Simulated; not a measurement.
# Sm2Se6Yb2, PBE: a self-consistent calculation at fixed positions

Program: an electronic-structure code (development build), plane waves with its own PAW datasets. The cell is disordered. It was generated, and needn't be a real material.

## Input

Lengths are in Å, energies in eV and positions fractional. Keys for the starting density, mixing and convergence are left out.

```yaml
crystal:
  lattice:
    - [7.215559, -0.333741, -0.005029]
    - [0.285674, 6.786577, -0.926058]
    - [0.151558, -1.358401, 6.115942]
  atoms:
    - { symbol: Sm, position: [0.702979, 0.932053, 0.446946] }
    - { symbol: Sm, position: [0.042963, 0.711393, 0.737547] }
    - { symbol: Se, position: [0.204246, 0.865634, 0.306707] }
    - { symbol: Se, position: [0.246461, 0.443842, 0.03284] }
    - { symbol: Se, position: [0.262849, 0.295154, 0.450254] }
    - { symbol: Se, position: [0.550812, 0.466395, 0.264525] }
    - { symbol: Se, position: [0.88984, 0.51734, 0.115756] }
    - { symbol: Se, position: [0.963006, 0.1695, 0.200203] }
    - { symbol: Yb, position: [0.5986, 0.473011, 0.753817] }
    - { symbol: Yb, position: [0.464546, 0.005747, 0.982807] }
kpoints:
  mp_grid: { grid: [3, 3, 3], shift: [0.0, 0.0, 0.5] }
magnetization:
  spin_polarized: false
scf:
  occupations: { method: fermi_dirac }
  lower_state_search: "off"
hamiltonian:
  pseudopotentials: { kind: paw }
  xc: pbe
total_charge: 1
basis:
  ecutwfc: 420
```

## Result

- Free energy: -76898.1575 eV per cell, -7689.8158 eV per atom (its zero depends on the PAW datasets)
- Energy extrapolated to zero smearing: -76897.1623 eV per cell
- Valence electrons: 175
- k-points at the start of the run: 14
- Spin: not polarised

Electrons near each atom are the smooth valence density's integral over a sphere (radii in Å: Sm 1.40, Se 1.40, Yb 1.40). The spheres may overlap, only waves up to 11 Å⁻¹ are summed, and the values aren't ionic charges.

| Atom | Electrons |
|---|---|
| Sm 1 | 13.61 |
| Sm 2 | 13.55 |
| Se 3 | 14.79 |
| Se 4 | 14.88 |
| Se 5 | 14.87 |
| Se 6 | 14.94 |
| Se 7 | 14.94 |
| Se 8 | 14.80 |
| Yb 9 | 21.96 |
| Yb 10 | 21.92 |

Long-wave Fourier components of the smooth valence density, as its integral over the cell times exp(-iG·r), in electrons:

| h k l | d, Å | Re | Im |
|---|---|---|---|
| 1 0 0 | 7.219 | -15.0 | -8.75 |
| 0 1 0 | 6.433 | -20.4 | -8.01 |
| 0 0 1 | 5.878 | 17.4 | -25.8 |
| 0 1 -1 | 5.358 | 5.88 | 8.78 |
| 1 1 0 | 4.822 | -3.40 | 1.34 |
| 1 -1 0 | 4.784 | 7.04 | -17.4 |
| 1 0 1 | 4.636 | -14.6 | -19.1 |
| 1 0 -1 | 4.484 | 5.84 | 12.3 |
| 1 -1 1 | 4.354 | -11.8 | -5.42 |
| 1 1 -1 | 4.253 | 1.04 | -9.00 |
| 0 1 1 | 3.743 | -21.1 | -15.4 |
| 2 0 0 | 3.610 | 10.9 | -15.2 |
| 1 1 1 | 3.359 | -28.1 | -11.9 |
| 0 2 -1 | 3.351 | 27.4 | -13.6 |

This state isn't known to be the ground state.
